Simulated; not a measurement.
# Pt2Zn2, r2SCAN: a self-consistent calculation at fixed positions

Program: an electronic-structure code (development build), plane waves with its own PAW datasets. The cell is strained, with displaced atoms. It was generated, and needn't be a real material.

## Input

Lengths are in Å, energies in eV and positions fractional. Keys for the starting density, mixing and convergence are left out.

```yaml
crystal:
  lattice:
    - [2.84768, -0.109691, -3.572093]
    - [-0.027176, 2.862844, 0.067328]
    - [2.860256, 0.055339, 3.582354]
  atoms:
    - { symbol: Pt, position: [0.009394, 0.974308, 0.995663] }
    - { symbol: Pt, position: [0.513156, 0.99386, 0.501402] }
    - { symbol: Zn, position: [0.021723, 0.526241, 0.493355] }
    - { symbol: Zn, position: [0.506754, 0.529571, 0.003083] }
kpoints:
  mp_grid: { grid: [4, 6, 4], shift: [0.0, 0.5, 0.0] }
magnetization:
  spin_polarized: false
scf:
  occupations: { method: fermi_dirac }
  lower_state_search: "off"
hamiltonian:
  pseudopotentials: { kind: paw }
  xc: r2scan
basis:
  ecutwfc: 500
```

## Result

- Free energy: -31727.3382 eV per cell, -7931.8345 eV per atom (its zero depends on the PAW datasets)
- Energy extrapolated to zero smearing: -31727.3255 eV per cell
- Valence electrons: 60
- k-points at the start of the run: 48
- Spin: not polarised

Electrons near each atom are the smooth valence density's integral over a sphere (radii in Å: Pt 1.40, Zn 1.40). The spheres may overlap, only waves up to 11 Å⁻¹ are summed, and the values aren't ionic charges.

| Atom | Electrons |
|---|---|
| Pt 1 | 17.09 |
| Pt 2 | 17.09 |
| Zn 3 | 11.45 |
| Zn 4 | 11.44 |

Long-wave Fourier components of the smooth valence density, as its integral over the cell times exp(-iG·r), in electrons:

| h k l | d, Å | Re | Im |
|---|---|---|---|
| 0 0 1 | 4.469 | 0.00 | -0.10 |
| 1 0 0 | 4.451 | -0.06 | -0.61 |
| 1 0 -1 | 3.574 | 6.77 | -0.16 |
| 0 1 0 | 2.860 | 4.45 | 4.98 |
| 1 0 1 | 2.854 | 4.34 | 0.01 |
| 1 -1 0 | 2.456 | -0.22 | 0.00 |
| 0 1 1 | 2.425 | -0.05 | 1.95 |
| 0 1 -1 | 2.394 | -0.12 | 0.45 |
| 1 1 0 | 2.360 | 0.10 | 1.72 |
| 1 -1 -1 | 2.286 | 29.6 | -1.76 |
| 0 0 2 | 2.235 | 29.1 | 0.59 |
| 2 0 0 | 2.225 | 28.6 | -4.60 |
| 1 0 -2 | 2.202 | -0.20 | -1.85 |
| 2 0 -1 | 2.196 | 0.34 | 1.77 |

This state isn't known to be the ground state.
